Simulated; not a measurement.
# CoMg2B2, HSE06: a self-consistent calculation at fixed positions

Program: an electronic-structure code (development build), plane waves with its own PAW datasets. The cell is a known structure type with other elements put in, then strained and with its atoms displaced. It was generated, and needn't be a real material.

## Input

Lengths are in Å, energies in eV and positions fractional. Keys for the starting density, mixing and convergence are left out.

```yaml
crystal:
  lattice:
    - [-0.009533, -0.066261, 3.19369]
    - [3.501371, -2.366529, 1.633825]
    - [3.431245, 2.243044, -1.655054]
  atoms:
    - { symbol: Co, position: [0.034514, 0.965694, 0.996234] }
    - { symbol: Mg, position: [0.48709, 0.713317, 0.672279] }
    - { symbol: Mg, position: [0.488733, 0.275933, 0.276555] }
    - { symbol: B, position: [0.788127, 0.700356, 0.298452] }
    - { symbol: B, position: [0.181865, 0.326635, 0.668026] }
kpoints:
  mp_grid: { grid: [5, 3, 3], shift: [0, 0, 0] }
magnetization:
  spin_polarized: false
scf:
  occupations: { method: fermi_dirac }
hamiltonian:
  pseudopotentials: { kind: paw }
  xc: hse06
basis:
  ecutwfc: 420
```

## Result

The hybrid ran on the mesh above. Its free energy and density were then corrected to a 7×5×5 mesh, by adding the change that a PBE run showed between the two meshes.

- Free energy: -9282.9099 eV per cell, -1856.5820 eV per atom (its zero depends on the PAW datasets)
- Valence electrons: 43
- k-points at the start of the run: 23
- Spin: not polarised

Electrons near each atom are the smooth valence density's integral over a sphere (radii in Å: Co 1.39, Mg 1.40, B 1.15). The spheres may overlap, only waves up to 11 Å⁻¹ are summed, and the values aren't ionic charges.

| Atom | Electrons |
|---|---|
| Co 1 | 17.34 |
| Mg 2 | 9.72 |
| Mg 3 | 9.59 |
| B 4 | 3.24 |
| B 5 | 3.06 |

Long-wave Fourier components of the smooth valence density, as its integral over the cell times exp(-iG·r), in electrons:

| h k l | d, Å | Re | Im |
|---|---|---|---|
| 0 1 0 | 3.860 | 9.21 | 3.08 |
| 0 0 1 | 3.736 | 7.48 | -0.67 |
| 0 1 1 | 3.465 | 3.80 | 0.70 |
| 1 0 -1 | 2.907 | 13.9 | -3.35 |
| 1 1 0 | 2.891 | 12.6 | 0.24 |
| 1 1 -1 | 2.664 | -0.41 | 0.29 |
| 1 0 0 | 2.561 | -1.21 | -3.47 |
| 0 1 -1 | 2.269 | 21.6 | 0.70 |
| 1 2 0 | 2.127 | 21.3 | 3.62 |
| 1 0 -2 | 2.097 | 19.3 | -4.96 |
| 0 2 1 | 2.089 | 16.0 | 6.17 |
| 1 -1 -1 | 2.085 | 19.4 | -5.51 |
| 1 1 1 | 2.034 | 19.7 | 2.92 |
| 0 1 2 | 2.030 | 17.0 | 5.41 |

This state isn't known to be the ground state.
